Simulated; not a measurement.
# PdCoO2, HSE06: a self-consistent calculation at fixed positions

Program: an electronic-structure code (development build), plane waves with its own PAW datasets. The cell is strained, with displaced atoms. It was generated, and needn't be a real material.

## Input

Lengths are in Å, energies in eV and positions fractional. Keys for the starting density, mixing and convergence are left out.

```yaml
crystal:
  lattice:
    - [1.335402, 2.449571, -0.059532]
    - [-1.433301, 2.506093, -0.032751]
    - [-0.023471, -1.763503, 6.027895]
  atoms:
    - { symbol: Pd, position: [0.980566, 0.013637, 0.015891] }
    - { symbol: Co, position: [0.507676, 0.445356, 0.501989] }
    - { symbol: O, position: [0.026928, 0.19353, 0.358209] }
    - { symbol: O, position: [0.91772, 0.929589, 0.664561] }
kpoints:
  mp_grid: { grid: [5, 5, 2], shift: [0, 0, 0] }
magnetization:
  spin_polarized: false
scf:
  occupations: { method: fermi_dirac }
hamiltonian:
  pseudopotentials: { kind: paw }
  xc: hse06
basis:
  ecutwfc: 420
```

## Result

The hybrid ran on the mesh above. Its free energy and density were then corrected to a 8×7×3 mesh, by adding the change that a PBE run showed between the two meshes.

- Free energy: -13231.1013 eV per cell, -3307.7753 eV per atom (its zero depends on the PAW datasets)
- Valence electrons: 47
- k-points at the start of the run: 26
- Spin: not polarised

Electrons near each atom are the smooth valence density's integral over a sphere (radii in Å: Pd 1.40, Co 1.39, O 0.95). The spheres may overlap, only waves up to 11 Å⁻¹ are summed, and the values aren't ionic charges.

| Atom | Electrons |
|---|---|
| Pd 1 | 17.26 |
| Co 2 | 18.96 |
| O 3 | 5.93 |
| O 4 | 5.82 |

Long-wave Fourier components of the smooth valence density, as its integral over the cell times exp(-iG·r), in electrons:

| h k l | d, Å | Re | Im |
|---|---|---|---|
| 0 0 1 | 5.993 | -5.96 | -0.92 |
| 0 0 2 | 2.997 | 20.8 | -2.21 |
| 1 1 -1 | 2.465 | 2.92 | -2.65 |
| 0 1 0 | 2.435 | 3.81 | -6.47 |
| 0 1 -1 | 2.372 | 20.9 | 3.39 |
| 1 1 0 | 2.364 | 22.3 | 2.87 |
| 1 0 0 | 2.343 | 4.98 | 2.81 |
| 1 0 -1 | 2.316 | 17.6 | 1.16 |
| 1 1 -2 | 2.204 | 11.2 | 5.76 |
| 0 1 1 | 2.156 | 11.7 | 4.73 |
| 1 0 1 | 2.069 | 12.5 | -0.98 |
| 0 1 -2 | 2.030 | -7.03 | -1.24 |
| 1 0 -2 | 2.014 | -6.14 | 1.38 |
| 1 1 1 | 2.004 | -7.48 | -1.50 |

This state isn't known to be the ground state.
